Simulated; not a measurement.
# Cu4Sc2, HSE06: a self-consistent calculation at fixed positions

Program: an electronic-structure code (development build), plane waves with its own PAW datasets. The cell is a known structure type with other elements put in, at an estimated volume. It was generated, and needn't be a real material.

## Input

Lengths are in Å, energies in eV and positions fractional. Keys for the starting density, mixing and convergence are left out.

```yaml
crystal:
  lattice:
    - [0.0, 3.839603, 0.0]
    - [6.235372, -1.919801, 0.0]
    - [0.0, 0.0, -3.974523]
  atoms:
    - { symbol: Cu, position: [0.2, 0.4, 0.5] }
    - { symbol: Cu, position: [0.8, 0.6, 0.5] }
    - { symbol: Sc, position: [0.36, 0.72, 0.0] }
    - { symbol: Sc, position: [0.64, 0.28, 0.0] }
    - { symbol: Cu, position: [0.5, 0.0, 0.5] }
    - { symbol: Cu, position: [0.0, 0.0, 0.0] }
kpoints:
  mp_grid: { grid: [3, 2, 3], shift: [0, 0, 0] }
magnetization:
  spin_polarized: false
scf:
  occupations: { method: fermi_dirac }
hamiltonian:
  pseudopotentials: { kind: paw }
  xc: hse06
basis:
  ecutwfc: 420
```

## Result

The hybrid ran on the mesh above. Its free energy and density were then corrected to a 5×3×5 mesh, by adding the change that a PBE run showed between the two meshes.

- Free energy: -30767.9973 eV per cell, -5127.9996 eV per atom (its zero depends on the PAW datasets)
- Valence electrons: 98
- k-points at the start of the run: 8
- Spin: not polarised

Electrons near each atom are the smooth valence density's integral over a sphere (radii in Å: Cu 1.40, Sc 1.40). The spheres may overlap, only waves up to 11 Å⁻¹ are summed, and the values aren't ionic charges.

| Atom | Electrons |
|---|---|
| Cu 1 | 18.74 |
| Cu 2 | 18.74 |
| Sc 3 | 9.54 |
| Sc 4 | 9.54 |
| Cu 5 | 18.61 |
| Cu 6 | 18.64 |

Long-wave Fourier components of the smooth valence density, as its integral over the cell times exp(-iG·r), in electrons:

| h k l | d, Å | Re | Im |
|---|---|---|---|
| 0 1 0 | 6.235 | 3.29 | 0.00 |
| 0 0 1 | 3.974 | -17.1 | 0.00 |
| 1 0 0 | 3.670 | 0.52 | 0.00 |
| 1 -1 0 | 3.670 | 0.52 | 0.00 |
| 0 1 1 | 3.352 | 22.2 | 0.00 |
| 0 1 -1 | 3.352 | 22.2 | 0.00 |
| 0 2 0 | 3.118 | 27.2 | 0.00 |
| 1 1 0 | 2.821 | -12.6 | 0.00 |
| 1 -2 0 | 2.821 | -12.6 | 0.00 |
| 1 0 1 | 2.696 | 11.9 | 0.00 |
| 1 0 -1 | 2.696 | 11.9 | 0.00 |
| 1 -1 1 | 2.696 | 11.9 | 0.00 |
| 1 -1 -1 | 2.696 | 11.9 | 0.00 |
| 0 2 1 | 2.453 | -17.8 | 0.00 |

This state isn't known to be the ground state.
